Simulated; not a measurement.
# CdV3, PBE: a self-consistent calculation at fixed positions

Program: an electronic-structure code (development build), plane waves with its own PAW datasets. The cell is strained, with displaced atoms. It was generated, and needn't be a real material.

## Input

Lengths are in Å, energies in eV and positions fractional. Keys for the starting density, mixing and convergence are left out.

```yaml
crystal:
  lattice:
    - [5.069306, 0.132717, 0.081241]
    - [0.132717, 4.926662, -0.182712]
    - [0.081241, -0.182712, 4.823949]
  atoms:
    - { symbol: Cd, position: [0.005329, 0.977174, 0.994057] }
    - { symbol: V, position: [0.495204, 0.989724, 0.5069] }
    - { symbol: V, position: [0.026469, 0.492615, 0.460128] }
    - { symbol: V, position: [0.511629, 0.498033, 0.999763] }
kpoints:
  mp_grid: { grid: [4, 4, 4], shift: [0.5, 0.0, 0.0] }
magnetization:
  spin_polarized: false
scf:
  occupations: { method: fermi_dirac }
  lower_state_search: "off"
hamiltonian:
  pseudopotentials: { kind: paw }
  xc: pbe
basis:
  ecutwfc: 420
```

## Result

- Free energy: -16982.7877 eV per cell, -4245.6969 eV per atom (its zero depends on the PAW datasets)
- Energy extrapolated to zero smearing: -16982.5648 eV per cell
- Valence electrons: 59
- k-points at the start of the run: 32
- Spin: not polarised

Electrons near each atom are the smooth valence density's integral over a sphere (radii in Å: Cd 1.40, V 1.40). The spheres may overlap, only waves up to 11 Å⁻¹ are summed, and the values aren't ionic charges.

| Atom | Electrons |
|---|---|
| Cd 1 | 18.55 |
| V 2 | 11.42 |
| V 3 | 11.42 |
| V 4 | 11.43 |

Long-wave Fourier components of the smooth valence density, as its integral over the cell times exp(-iG·r), in electrons:

| h k l | d, Å | Re | Im |
|---|---|---|---|
| 1 0 0 | 5.061 | 6.17 | -1.94 |
| 0 1 0 | 4.911 | 6.08 | 2.50 |
| 0 0 1 | 4.812 | 6.57 | -1.56 |
| 1 1 0 | 3.626 | 5.79 | 1.33 |
| 0 1 -1 | 3.576 | 5.53 | -1.42 |
| 1 0 1 | 3.551 | 5.80 | -0.17 |
| 1 -1 0 | 3.431 | 5.63 | -1.11 |
| 1 0 -1 | 3.426 | 6.41 | 3.95 |
| 0 1 1 | 3.313 | 4.96 | 4.87 |
| 1 1 -1 | 2.939 | 36.8 | -1.35 |
| 1 -1 1 | 2.902 | 36.9 | -2.80 |
| 1 1 1 | 2.854 | 36.4 | 2.87 |
| 1 -1 -1 | 2.697 | 33.9 | -6.59 |
| 2 0 0 | 2.531 | 32.9 | -3.73 |

This state isn't known to be the ground state.
